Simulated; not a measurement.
# Ni2Si2Yb, PBE: a self-consistent calculation at fixed positions

Program: an electronic-structure code (development build), plane waves with its own PAW datasets. The cell matches entry 1537821 of the Crystallography Open Database, at 0.983 times its volume per atom.

## Input

Lengths are in Å, energies in eV and positions fractional. Keys for the starting density, mixing and convergence are left out.

```yaml
crystal:
  lattice:
    - [0.0, 3.87797, 0.0]
    - [3.87797, 0.0, 0.0]
    - [1.938985, 1.938985, -4.729632]
  atoms:
    - { symbol: Ni, position: [0.75, 0.25, 0.5] }
    - { symbol: Ni, position: [0.25, 0.75, 0.5] }
    - { symbol: Si, position: [0.375, 0.375, 0.25] }
    - { symbol: Si, position: [0.625, 0.625, 0.75] }
    - { symbol: Yb, position: [0.0, 0.0, 0.0] }
kpoints:
  mp_grid: { grid: [5, 5, 4], shift: [0.0, 0.0, 0.0] }
magnetization:
  spin_polarized: false
scf:
  occupations: { method: fermi_dirac }
  lower_state_search: "off"
hamiltonian:
  pseudopotentials: { kind: paw }
  xc: pbe
basis:
  ecutwfc: 420
```

## Result

- Free energy: -26749.7597 eV per cell, -5349.9519 eV per atom (its zero depends on the PAW datasets)
- Energy extrapolated to zero smearing: -26749.6649 eV per cell
- Valence electrons: 68
- k-points at the start of the run: 33
- Spin: not polarised

Electrons near each atom are the smooth valence density's integral over a sphere (radii in Å: Ni 1.38, Si 1.40, Yb 1.40). The spheres may overlap, only waves up to 11 Å⁻¹ are summed, and the values aren't ionic charges.

| Atom | Electrons |
|---|---|
| Ni 1 | 18.17 |
| Ni 2 | 18.17 |
| Si 3 | 3.88 |
| Si 4 | 3.88 |
| Yb 5 | 22.14 |

Long-wave Fourier components of the smooth valence density, as its integral over the cell times exp(-iG·r), in electrons:

| h k l | d, Å | Re | Im |
|---|---|---|---|
| 0 0 1 | 4.730 | -11.7 | 0.00 |
| 0 1 0 | 3.588 | 15.7 | 0.00 |
| 0 1 1 | 3.588 | 15.7 | 0.00 |
| 1 0 0 | 3.588 | 15.7 | 0.00 |
| 1 0 1 | 3.588 | 15.7 | 0.00 |
| 1 1 1 | 2.742 | -8.92 | 0.00 |
| 1 -1 0 | 2.742 | -8.92 | 0.00 |
| 0 1 2 | 2.446 | 14.9 | 0.00 |
| 0 1 -1 | 2.446 | 14.9 | 0.00 |
| 1 0 2 | 2.446 | 14.9 | 0.00 |
| 1 0 -1 | 2.446 | 14.9 | 0.00 |
| 1 1 0 | 2.372 | 37.7 | 0.00 |
| 1 1 2 | 2.372 | 37.7 | 0.00 |
| 1 -1 1 | 2.372 | 37.7 | 0.00 |

This state isn't known to be the ground state.
